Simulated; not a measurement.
# S2Si2Eu2, RPBE with spin-orbit coupling: a self-consistent calculation at fixed positions

Program: an electronic-structure code (development build), plane waves with its own PAW datasets. The cell is a known structure type with other elements put in, at an estimated volume. It was generated, and needn't be a real material.

## Input

Lengths are in Å, energies in eV and positions fractional. Keys for the starting density, mixing and convergence are left out.

```yaml
crystal:
  lattice:
    - [3.88889, 0.0, 0.0]
    - [0.0, 3.88889, 0.0]
    - [0.0, 0.0, 8.553079]
  atoms:
    - { symbol: S, position: [0.0, 0.0, 0.0] }
    - { symbol: S, position: [0.5, 0.5, 0.0] }
    - { symbol: Si, position: [0.0, 0.5, 0.635] }
    - { symbol: Si, position: [0.5, 0.0, 0.365] }
    - { symbol: Eu, position: [0.0, 0.5, 0.284], spin: 7, spin_axis: [0.0, 0.0, 1.0] }
    - { symbol: Eu, position: [0.5, 0.0, 0.716], spin: 7, spin_axis: [0.0, 0.0, 1.0] }
kpoints:
  mp_grid: { grid: [5, 5, 2], shift: [0.5, 0.5, 0.0] }
magnetization:
  noncollinear: true
  spin_orbit: true
scf:
  occupations: { method: fermi_dirac }
hamiltonian:
  pseudopotentials: { kind: paw_fr }
  xc: rpbe
basis:
  ecutwfc: 420
```

## Result

- Free energy: -20662.2881 eV per cell, -3443.7147 eV per atom (its zero depends on the PAW datasets)
- Energy extrapolated to zero smearing: -20662.1628 eV per cell
- Valence electrons: 54
- k-points at the start of the run: 12
- Spin: spinor wavefunctions
- Total spin moment of the cell: about (0.0, 0.0, 13.3) μB

Electrons near each atom are the smooth valence density's integral over a sphere (radii in Å: S 1.32, Si 1.40, Eu 1.40). The spheres may overlap, only waves up to 11 Å⁻¹ are summed, and the values aren't ionic charges. The spin moments are the program's own, under a smooth weight round each atom that overlaps its neighbours', so an atom can show some of a neighbour's spin and they needn't add up to the total.

| Atom | Electrons | Spin moment (x, y, z), μB |
|---|---|---|
| S 1 | 5.10 | 0.00, 0.00, -0.02 |
| S 2 | 5.10 | 0.00, 0.00, -0.02 |
| Si 3 | 3.15 | 0.00, 0.00, 0.07 |
| Si 4 | 3.15 | 0.00, 0.00, 0.07 |
| Eu 5 | 14.89 | 0.00, 0.00, 6.13 |
| Eu 6 | 14.89 | 0.00, 0.00, 6.13 |

Long-wave Fourier components of the smooth valence density, as its integral over the cell times exp(-iG·r), in electrons:

| h k l | d, Å | Re | Im |
|---|---|---|---|
| 0 0 1 | 8.553 | -0.34 | 0.00 |
| 0 0 2 | 4.277 | -15.2 | 0.00 |
| 0 1 1 | 3.540 | 0.00 | 19.2 |
| 0 1 -1 | 3.540 | 0.00 | -19.2 |
| 1 0 1 | 3.540 | 0.00 | -19.2 |
| 1 0 -1 | 3.540 | 0.00 | 19.2 |
| 0 1 2 | 2.877 | 0.00 | -5.89 |
| 0 1 -2 | 2.877 | 0.00 | 5.89 |
| 1 0 2 | 2.877 | 0.00 | 5.89 |
| 1 0 -2 | 2.877 | 0.00 | -5.89 |
| 0 0 3 | 2.851 | 17.2 | 0.00 |
| 1 1 0 | 2.750 | -14.7 | 0.00 |
| 1 -1 0 | 2.750 | -14.7 | 0.00 |
| 1 1 1 | 2.618 | 8.24 | 0.00 |

This state isn't known to be the ground state.
